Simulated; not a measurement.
# Sc4B8Co11, a composed functional: a self-consistent calculation at fixed positions

Program: an electronic-structure code (development build), plane waves with its own PAW datasets. The cell is a crystal's, with a point defect. It was generated, and needn't be a real material.

## Input

Lengths are in Å, energies in eV and positions fractional. Keys for the starting density, mixing and convergence are left out.

```yaml
crystal:
  lattice:
    - [7.344758, 4.219458, 0.003175]
    - [-2.468348, 4.254263, -0.024709]
    - [0.017181, -0.02524, 6.022784]
  atoms:
    - { symbol: Sc, position: [0.99882, 0.003163, 0.001944] }
    - { symbol: Sc, position: [0.998061, 0.0042, 0.501672] }
    - { symbol: Sc, position: [0.49829, 0.49423, 0.999852] }
    - { symbol: Sc, position: [0.50231, 0.503603, 0.495638] }
    - { symbol: B, position: [0.169848, 0.504871, 0.997184] }
    - { symbol: B, position: [0.171736, 0.501665, 0.49662] }
    - { symbol: B, position: [0.671515, 0.001716, 0.006732] }
    - { symbol: B, position: [0.663059, 0.007173, 0.495621] }
    - { symbol: B, position: [0.33487, 0.004329, 0.995812] }
    - { symbol: B, position: [0.332421, 0.998228, 0.502945] }
    - { symbol: B, position: [0.835816, 0.503192, 0.000266] }
    - { symbol: B, position: [0.837143, 0.504979, 0.500982] }
    - { symbol: Co, position: [0.250168, 0.750494, 0.750569] }
    - { symbol: Co, position: [0.748593, 0.24123, 0.247807] }
    - { symbol: Co, position: [0.749587, 0.247743, 0.753277] }
    - { symbol: Co, position: [0.249384, 0.253575, 0.249105] }
    - { symbol: Co, position: [0.249419, 0.25135, 0.757083] }
    - { symbol: Co, position: [0.755249, 0.750035, 0.252705] }
    - { symbol: Co, position: [0.750483, 0.742788, 0.750486] }
    - { symbol: Co, position: [0.002885, 0.49927, 0.248865] }
    - { symbol: Co, position: [0.004099, 0.499438, 0.748664] }
    - { symbol: Co, position: [0.499414, 0.003351, 0.253984] }
    - { symbol: Co, position: [0.498718, 0.008458, 0.743535] }
kpoints:
  mp_grid: { grid: [2, 4, 3], shift: [0.0, 0.5, 0.0] }
magnetization:
  spin_polarized: false
scf:
  occupations: { method: fermi_dirac }
  lower_state_search: "off"
hamiltonian:
  pseudopotentials: { kind: paw }
  xc: { exchange: r2scan, correlation: pbe }
basis:
  ecutwfc: 500
```

## Result

- Free energy: -66262.4228 eV per cell, -2880.9749 eV per atom (its zero depends on the PAW datasets)
- Energy extrapolated to zero smearing: -66262.2030 eV per cell
- Valence electrons: 255
- k-points at the start of the run: 12
- Spin: not polarised

Electrons near each atom are the smooth valence density's integral over a sphere (radii in Å: Sc 1.40, B 1.15, Co 1.39). The spheres may overlap, only waves up to 11 Å⁻¹ are summed, and the values aren't ionic charges.

| Atom | Electrons |
|---|---|
| Sc 1 | 9.43 |
| Sc 2 | 9.42 |
| Sc 3 | 9.42 |
| Sc 4 | 9.43 |
| B 5 | 3.00 |
| B 6 | 2.95 |
| B 7 | 3.12 |
| B 8 | 3.14 |
| B 9 | 2.97 |
| B 10 | 2.96 |
| B 11 | 3.10 |
| B 12 | 3.10 |
| Co 13 | 17.56 |
| Co 14 | 17.53 |
| Co 15 | 17.46 |
| Co 16 | 17.31 |
| Co 17 | 17.52 |
| Co 18 | 17.49 |
| Co 19 | 17.42 |
| Co 20 | 17.41 |
| Co 21 | 17.49 |
| Co 22 | 17.42 |
| Co 23 | 17.49 |

Long-wave Fourier components of the smooth valence density, as its integral over the cell times exp(-iG·r), in electrons:

| h k l | d, Å | Re | Im |
|---|---|---|---|
| 1 0 0 | 8.470 | 0.48 | 15.5 |
| 0 0 1 | 6.023 | 0.12 | 15.4 |
| 0 1 0 | 4.918 | -0.07 | -16.8 |
| 1 0 1 | 4.910 | 16.5 | -0.79 |
| 1 0 -1 | 4.907 | -14.4 | -0.53 |
| 1 -1 0 | 4.261 | -19.6 | 0.02 |
| 1 1 0 | 4.245 | -48.5 | 2.91 |
| 2 0 0 | 4.235 | -19.7 | 0.08 |
| 0 1 -1 | 3.828 | 12.7 | -0.82 |
| 0 1 1 | 3.791 | -14.4 | -2.55 |
| 1 -1 1 | 3.494 | 2.51 | -13.9 |
| 1 1 -1 | 3.484 | -0.68 | -12.9 |
| 2 0 1 | 3.466 | -1.52 | -13.3 |
| 1 -1 -1 | 3.464 | -0.51 | 13.4 |

This state isn't known to be the ground state.
